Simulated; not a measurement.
# Ga2MnCo, a composed functional: a self-consistent calculation at fixed positions

Program: an electronic-structure code (development build), plane waves with its own PAW datasets. The cell is strained, with displaced atoms. It was generated, and needn't be a real material.

## Input

Lengths are in Å, energies in eV and positions fractional. Keys for the starting density, mixing and convergence are left out.

```yaml
crystal:
  lattice:
    - [-0.01201, 2.836758, 2.846853]
    - [2.832312, 0.000147, 2.834696]
    - [2.831062, 2.823351, 0.001397]
  atoms:
    - { symbol: Ga, position: [0.204575, 0.243676, 0.274631] }
    - { symbol: Ga, position: [0.834119, 0.655932, 0.765631] }
    - { symbol: Mn, position: [0.528888, 0.514162, 0.458086], spin: 4.5 }
    - { symbol: Co, position: [0.006041, 0.975099, 0.993898], spin: 3.0 }
kpoints:
  mp_grid: { grid: [6, 6, 6], shift: [0, 0, 0] }
magnetization:
  spin_polarized: true
scf:
  occupations: { method: fermi_dirac, width: 0.013 }
hamiltonian:
  pseudopotentials: { kind: paw }
  xc:
    exchange: pbe
    correlation: pbe
    exx: { coeff: 0.27, omega: 0.32 }
basis:
  ecutwfc: 420
```

## Result

- Free energy: -16587.4728 eV per cell, -4146.8682 eV per atom (its zero depends on the PAW datasets)
- Energy extrapolated to zero smearing: -16587.4725 eV per cell
- Valence electrons: 58
- k-points at the start of the run: 112
- Spin: collinear
- Total spin moment of the cell: about 4.7 μB

Electrons near each atom are the smooth valence density's integral over a sphere (radii in Å: Ga 1.40, Mn 1.40, Co 1.39). The spheres may overlap, only waves up to 11 Å⁻¹ are summed, and the values aren't ionic charges. The spin moments are the program's own, from other spheres that don't overlap.

| Atom | Electrons | Spin moment, μB |
|---|---|---|
| Ga 1 | 12.83 | -0.05 |
| Ga 2 | 12.87 | -0.06 |
| Mn 3 | 14.96 | 3.41 |
| Co 4 | 17.24 | 1.30 |

Long-wave Fourier components of the smooth valence density, as its integral over the cell times exp(-iG·r), in electrons:

| h k l | d, Å | Re | Im |
|---|---|---|---|
| 1 0 0 | 3.289 | 10.0 | 0.58 |
| 1 1 1 | 3.271 | 0.16 | 2.03 |
| 0 1 0 | 3.270 | -2.77 | 1.44 |
| 0 0 1 | 3.268 | 2.13 | -2.30 |
| 1 1 0 | 2.840 | 4.74 | -4.66 |
| 0 1 1 | 2.838 | 5.46 | 0.98 |
| 1 0 1 | 2.830 | 6.45 | 4.90 |
| 1 0 -1 | 2.011 | 29.0 | -3.90 |
| 2 1 1 | 2.009 | 29.1 | -0.92 |
| 1 -1 0 | 2.009 | 26.7 | -7.11 |
| 1 2 1 | 2.004 | 29.2 | 7.32 |
| 0 1 -1 | 2.000 | 28.6 | 4.28 |
| 1 1 2 | 1.999 | 30.4 | 2.93 |
| 2 1 0 | 1.717 | -3.61 | 2.97 |

This state isn't known to be the ground state.
